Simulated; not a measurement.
# Se4Cm2, r2SCAN +U: a self-consistent calculation at fixed positions

Program: an electronic-structure code (development build), plane waves with its own PAW datasets. The cell is strained, with displaced atoms. It was generated, and needn't be a real material.

## Input

Lengths are in Å, energies in eV and positions fractional. Keys for the starting density, mixing and convergence are left out.

```yaml
crystal:
  lattice:
    - [4.062021, 0.046366, 0.001644]
    - [0.046366, 4.000827, 0.093994]
    - [0.003359, 0.192049, 8.400617]
  atoms:
    - { symbol: Se, position: [0.032204, 0.00027, 0.994935] }
    - { symbol: Se, position: [0.491252, 0.420009, 0.019821] }
    - { symbol: Se, position: [0.611108, 0.008439, 0.607431] }
    - { symbol: Se, position: [0.011862, 0.466756, 0.397106] }
    - { symbol: Cm, position: [0.58826, 0.976695, 0.24224], spin: 7.0 }
    - { symbol: Cm, position: [0.933776, 0.513134, 0.733567], spin: 7.0 }
kpoints:
  mp_grid: { grid: [5, 5, 2], shift: [0.0, 0.0, 0.0] }
magnetization:
  spin_polarized: true
scf:
  occupations: { method: fermi_dirac, width: 0.0176 }
hamiltonian:
  pseudopotentials: { kind: paw }
  xc: r2scan
  hubbard:
    projectors: all-electron-ortho-atomic
    sites: [{ species: Cm, l: f, u: 5.28, j: 0.96 }]
basis:
  ecutwfc: 500
```

## Result

- Free energy: -54320.0000 eV per cell, -9053.3333 eV per atom (its zero depends on the PAW datasets)
- Energy extrapolated to zero smearing: -54319.9997 eV per cell
- Valence electrons: 100
- k-points at the start of the run: 26
- Spin: collinear
- Total spin moment of the cell: about 2.0 μB

Electrons near each atom are the smooth valence density's integral over a sphere (radii in Å: Se 1.40, Cm 1.40). The spheres may overlap, only waves up to 11 Å⁻¹ are summed, and the values aren't ionic charges. The spin moments are the program's own, from other spheres that don't overlap.

| Atom | Electrons | Spin moment, μB |
|---|---|---|
| Se 1 | 15.19 | 0.00 |
| Se 2 | 15.24 | 0.00 |
| Se 3 | 15.32 | -0.02 |
| Se 4 | 15.14 | -0.01 |
| Cm 5 | 15.42 | 0.94 |
| Cm 6 | 15.43 | 0.94 |

Long-wave Fourier components of the smooth valence density, as its integral over the cell times exp(-iG·r), in electrons:

| h k l | d, Å | Re | Im |
|---|---|---|---|
| 0 0 1 | 8.394 | 5.22 | -1.14 |
| 0 0 2 | 4.197 | 7.11 | -6.34 |
| 1 0 0 | 4.061 | 3.53 | 15.5 |
| 0 1 0 | 3.997 | 1.77 | -6.66 |
| 0 1 1 | 3.675 | 2.21 | -9.19 |
| 1 0 -1 | 3.656 | -0.01 | -17.3 |
| 1 0 1 | 3.656 | -8.25 | -0.10 |
| 0 1 -1 | 3.545 | 4.39 | 2.23 |
| 0 1 2 | 2.964 | 1.56 | -24.7 |
| 1 0 -2 | 2.918 | -8.06 | -30.7 |
| 1 0 2 | 2.918 | 9.58 | 10.7 |
| 1 1 0 | 2.882 | -16.0 | 9.98 |
| 0 1 -2 | 2.830 | 0.35 | 8.71 |
| 1 -1 0 | 2.817 | -13.4 | 4.10 |

This state isn't known to be the ground state. An open f shell has many self-consistent states, and a run often ends in a higher one.
